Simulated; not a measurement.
# Pb2CoTeO6, a composed functional: a self-consistent calculation at fixed positions

Program: an electronic-structure code (development build), plane waves with its own PAW datasets. The cell is strained, with displaced atoms. It was generated, and needn't be a real material.

## Input

Lengths are in Å, energies in eV and positions fractional. Keys for the starting density, mixing and convergence are left out.

```yaml
crystal:
  lattice:
    - [-2.819209, 2.803879, 4.196541]
    - [2.855759, -2.865891, 4.266256]
    - [2.677234, 2.723916, -4.240403]
  atoms:
    - { symbol: Pb, position: [0.242286, 0.779702, 0.526911] }
    - { symbol: Pb, position: [0.818115, 0.273529, 0.535922] }
    - { symbol: Co, position: [0.027339, 0.985987, 0.994211] }
    - { symbol: Te, position: [0.515428, 0.520441, 0.998014] }
    - { symbol: O, position: [0.279139, 0.241008, 0.544926] }
    - { symbol: O, position: [0.265331, 0.719178, 0.984854] }
    - { symbol: O, position: [0.721284, 0.756803, 0.483764] }
    - { symbol: O, position: [0.726079, 0.247329, 0.96746] }
    - { symbol: O, position: [0.267351, 0.253734, 0.98922] }
    - { symbol: O, position: [0.711816, 0.755491, 0.007686] }
kpoints:
  mp_grid: { grid: [4, 4, 5], shift: [0.0, 0.5, 0.5] }
magnetization:
  spin_polarized: false
scf:
  occupations: { method: fermi_dirac }
  lower_state_search: "off"
hamiltonian:
  pseudopotentials: { kind: paw }
  xc: { exchange: b88, correlation: pbe }
basis:
  ecutwfc: 420
```

## Result

- Free energy: -39438.5573 eV per cell, -3943.8557 eV per atom (its zero depends on the PAW datasets)
- Energy extrapolated to zero smearing: -39438.4856 eV per cell
- Valence electrons: 97
- k-points at the start of the run: 40
- Spin: not polarised

Electrons near each atom are the smooth valence density's integral over a sphere (radii in Å: Pb 1.40, Co 1.39, Te 1.40, O 0.95). The spheres may overlap, only waves up to 11 Å⁻¹ are summed, and the values aren't ionic charges.

| Atom | Electrons |
|---|---|
| Pb 1 | 11.79 |
| Pb 2 | 11.79 |
| Co 3 | 16.46 |
| Te 4 | 16.13 |
| O 5 | 5.87 |
| O 6 | 5.84 |
| O 7 | 5.76 |
| O 8 | 5.66 |
| O 9 | 5.61 |
| O 10 | 5.79 |

Long-wave Fourier components of the smooth valence density, as its integral over the cell times exp(-iG·r), in electrons:

| h k l | d, Å | Re | Im |
|---|---|---|---|
| 0 1 -1 | 4.656 | -3.00 | 2.18 |
| 0 1 0 | 4.646 | 2.61 | 2.58 |
| 1 0 -1 | 4.610 | -5.23 | -1.83 |
| 1 0 0 | 4.593 | 2.01 | -2.40 |
| 1 1 -1 | 4.231 | 17.1 | -0.87 |
| 1 -1 0 | 4.011 | 16.6 | -1.19 |
| 0 0 1 | 3.810 | 16.9 | 6.67 |
| 0 2 -1 | 2.936 | 26.2 | -1.69 |
| 2 0 -1 | 2.886 | 24.8 | -8.09 |
| 1 1 -2 | 2.838 | 26.2 | -6.72 |
| 1 1 0 | 2.825 | 24.8 | -6.93 |
| 1 -1 -1 | 2.764 | 24.6 | 0.84 |
| 1 -1 1 | 2.761 | 25.4 | -4.04 |
| 1 2 -2 | 2.527 | 0.86 | 1.98 |

This state isn't known to be the ground state.
